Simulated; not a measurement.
# Pd3Nd, PBE: a self-consistent calculation at fixed positions

Program: an electronic-structure code (development build), plane waves with its own PAW datasets. The cell matches entry 1522672 of the Crystallography Open Database, at 0.994 times its volume per atom.

## Input

Lengths are in Å, energies in eV and positions fractional. Keys for the starting density, mixing and convergence are left out.

```yaml
crystal:
  lattice:
    - [4.120969, 0.0, 0.0]
    - [0.0, 4.120969, 0.0]
    - [0.0, 0.0, 4.120969]
  atoms:
    - { symbol: Pd, position: [0.0, 0.5, 0.5] }
    - { symbol: Pd, position: [0.5, 0.0, 0.5] }
    - { symbol: Pd, position: [0.5, 0.5, 0.0] }
    - { symbol: Nd, position: [0.0, 0.0, 0.0] }
kpoints:
  mp_grid: { grid: [5, 5, 5], shift: [0.5, 0.5, 0.5] }
magnetization:
  spin_polarized: false
scf:
  occupations: { method: fermi_dirac }
  lower_state_search: "off"
hamiltonian:
  pseudopotentials: { kind: paw }
  xc: pbe
basis:
  ecutwfc: 420
```

## Result

- Free energy: -28251.1231 eV per cell, -7062.7808 eV per atom (its zero depends on the PAW datasets)
- Energy extrapolated to zero smearing: -28250.8269 eV per cell
- Valence electrons: 68
- k-points at the start of the run: 10
- Spin: not polarised

Electrons near each atom are the smooth valence density's integral over a sphere (radii in Å: Pd 1.40, Nd 1.40). The spheres may overlap, only waves up to 11 Å⁻¹ are summed, and the values aren't ionic charges.

| Atom | Electrons |
|---|---|
| Pd 1 | 17.32 |
| Pd 2 | 17.32 |
| Pd 3 | 17.32 |
| Nd 4 | 11.72 |

Long-wave Fourier components of the smooth valence density, as its integral over the cell times exp(-iG·r), in electrons:

| h k l | d, Å | Re | Im |
|---|---|---|---|
| 0 0 1 | 4.121 | -5.16 | 0.00 |
| 0 1 0 | 4.121 | -5.16 | 0.00 |
| 1 0 0 | 4.121 | -5.16 | 0.00 |
| 0 1 1 | 2.914 | -5.09 | 0.00 |
| 0 1 -1 | 2.914 | -5.09 | 0.00 |
| 1 0 1 | 2.914 | -5.09 | 0.00 |
| 1 0 -1 | 2.914 | -5.09 | 0.00 |
| 1 1 0 | 2.914 | -5.09 | 0.00 |
| 1 -1 0 | 2.914 | -5.09 | 0.00 |
| 1 1 1 | 2.379 | 32.4 | 0.00 |
| 1 1 -1 | 2.379 | 32.4 | 0.00 |
| 1 -1 1 | 2.379 | 32.4 | 0.00 |
| 1 -1 -1 | 2.379 | 32.4 | 0.00 |
| 0 0 2 | 2.061 | 26.5 | 0.00 |

This state isn't known to be the ground state.
